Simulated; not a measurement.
# Ag2O2S2La2, ωPBEh: a self-consistent calculation at fixed positions

Program: an electronic-structure code (development build), plane waves with its own PAW datasets. The cell is strained, with displaced atoms. It was generated, and needn't be a real material.

## Input

Lengths are in Å, energies in eV and positions fractional. Keys for the starting density, mixing and convergence are left out.

```yaml
crystal:
  lattice:
    - [3.933942, -0.059055, -0.045345]
    - [-0.059055, 4.047775, -0.017103]
    - [-0.101203, -0.038171, 8.935868]
  atoms:
    - { symbol: Ag, position: [0.754887, 0.232101, 0.516284] }
    - { symbol: Ag, position: [0.248375, 0.717013, 0.47812] }
    - { symbol: O, position: [0.750906, 0.280308, 0.02183] }
    - { symbol: O, position: [0.279064, 0.755426, 0.020705] }
    - { symbol: S, position: [0.211028, 0.260344, 0.683422] }
    - { symbol: S, position: [0.754387, 0.791637, 0.307569] }
    - { symbol: La, position: [0.243637, 0.306211, 0.132901] }
    - { symbol: La, position: [0.778581, 0.768195, 0.842863] }
kpoints:
  mp_grid: { grid: [3, 3, 1], shift: [0, 0, 0] }
magnetization:
  spin_polarized: false
scf:
  occupations: { method: fermi_dirac }
hamiltonian:
  pseudopotentials: { kind: paw }
  xc: wpbeh
basis:
  ecutwfc: 420
```

## Result

The hybrid ran on the mesh above. Its free energy and density were then corrected to a 5×5×2 mesh, by adding the change that a PBE run showed between the two meshes.

- Free energy: -30634.0303 eV per cell, -3829.2538 eV per atom (its zero depends on the PAW datasets)
- Valence electrons: 84
- k-points at the start of the run: 5
- Spin: not polarised

Electrons near each atom are the smooth valence density's integral over a sphere (radii in Å: Ag 1.40, O 0.95, S 1.32, La 1.40). The spheres may overlap, only waves up to 11 Å⁻¹ are summed, and the values aren't ionic charges.

| Atom | Electrons |
|---|---|
| Ag 1 | 18.27 |
| Ag 2 | 18.21 |
| O 3 | 5.78 |
| O 4 | 5.78 |
| S 5 | 5.51 |
| S 6 | 5.40 |
| La 7 | 8.53 |
| La 8 | 8.08 |

Long-wave Fourier components of the smooth valence density, as its integral over the cell times exp(-iG·r), in electrons:

| h k l | d, Å | Re | Im |
|---|---|---|---|
| 0 0 1 | 8.934 | -16.6 | -1.55 |
| 0 0 2 | 4.467 | 31.6 | -2.75 |
| 0 1 0 | 4.046 | -2.89 | -0.03 |
| 1 0 0 | 3.932 | 2.00 | 0.01 |
| 0 1 -1 | 3.698 | -2.23 | -1.47 |
| 0 1 1 | 3.674 | 0.99 | 1.56 |
| 1 0 -1 | 3.630 | 4.05 | -2.06 |
| 1 0 1 | 3.569 | -6.35 | 0.87 |
| 0 1 -2 | 3.012 | 14.9 | -3.13 |
| 1 0 -2 | 2.986 | 4.06 | -1.31 |
| 0 1 2 | 2.986 | -19.2 | 0.00 |
| 0 0 3 | 2.978 | -17.4 | -6.06 |
| 1 0 2 | 2.918 | -5.81 | -0.80 |
| 1 -1 0 | 2.863 | -21.1 | 6.50 |

This state isn't known to be the ground state.
